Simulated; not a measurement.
# Li2Ir2Se4, r2SCAN: a self-consistent calculation at fixed positions

Program: an electronic-structure code (development build), plane waves with its own PAW datasets. The cell is a known structure type with other elements put in, at an estimated volume. It was generated, and needn't be a real material.

## Input

Lengths are in Å, energies in eV and positions fractional. Keys for the starting density, mixing and convergence are left out.

```yaml
crystal:
  lattice:
    - [5.46700125, 0.0, 0.0]
    - [-0.1454029, 5.49419417, 0.0]
    - [-0.07977787, -0.26287407, 5.4860592]
  atoms:
    - { symbol: Li, position: [0.28051, 0.71827, 0.05509] }
    - { symbol: Li, position: [0.71949, 0.28173, 0.94491] }
    - { symbol: Ir, position: [0.19532, 0.25035, 0.46241] }
    - { symbol: Ir, position: [0.80468, 0.74965, 0.53759] }
    - { symbol: Se, position: [0.2405, 0.73007, 0.50507] }
    - { symbol: Se, position: [0.7595, 0.26993, 0.49493] }
    - { symbol: Se, position: [0.25594, 0.26957, 0.03252] }
    - { symbol: Se, position: [0.74406, 0.73043, 0.96748] }
kpoints:
  mp_grid: { grid: [4, 4, 4], shift: [0.0, 0.5, 0.5] }
magnetization:
  spin_polarized: false
scf:
  occupations: { method: fermi_dirac, width: 0.0151 }
  lower_state_search: "off"
hamiltonian:
  pseudopotentials: { kind: paw }
  xc: r2scan
basis:
  ecutwfc: 500
```

## Result

- Free energy: -46221.4289 eV per cell, -5777.6786 eV per atom (its zero depends on the PAW datasets)
- Energy extrapolated to zero smearing: -46221.4277 eV per cell
- Valence electrons: 104
- k-points at the start of the run: 32
- Spin: not polarised

Electrons near each atom are the smooth valence density's integral over a sphere (radii in Å: Li 1.40, Ir 1.40, Se 1.40). The spheres may overlap, only waves up to 11 Å⁻¹ are summed, and the values aren't ionic charges.

| Atom | Electrons |
|---|---|
| Li 1 | 2.77 |
| Li 2 | 2.77 |
| Ir 3 | 15.81 |
| Ir 4 | 15.81 |
| Se 5 | 15.07 |
| Se 6 | 15.07 |
| Se 7 | 15.07 |
| Se 8 | 15.07 |

Long-wave Fourier components of the smooth valence density, as its integral over the cell times exp(-iG·r), in electrons:

| h k l | d, Å | Re | Im |
|---|---|---|---|
| 0 1 0 | 5.488 | -8.02 | 0.00 |
| 0 0 1 | 5.486 | -23.5 | 0.00 |
| 1 0 0 | 5.464 | 9.29 | 0.00 |
| 0 1 -1 | 3.976 | 9.69 | 0.00 |
| 1 -1 0 | 3.926 | 19.1 | 0.00 |
| 1 0 -1 | 3.902 | -0.07 | 0.00 |
| 1 0 1 | 3.841 | -22.2 | 0.00 |
| 1 1 0 | 3.821 | -18.6 | 0.00 |
| 0 1 1 | 3.790 | -10.7 | 0.00 |
| 1 -1 1 | 3.228 | 24.8 | 0.00 |
| 1 1 -1 | 3.203 | -20.2 | 0.00 |
| 1 -1 -1 | 3.159 | 19.5 | 0.00 |
| 1 1 1 | 3.072 | -21.9 | 0.00 |
| 0 2 0 | 2.744 | -60.8 | 0.00 |

This state isn't known to be the ground state.
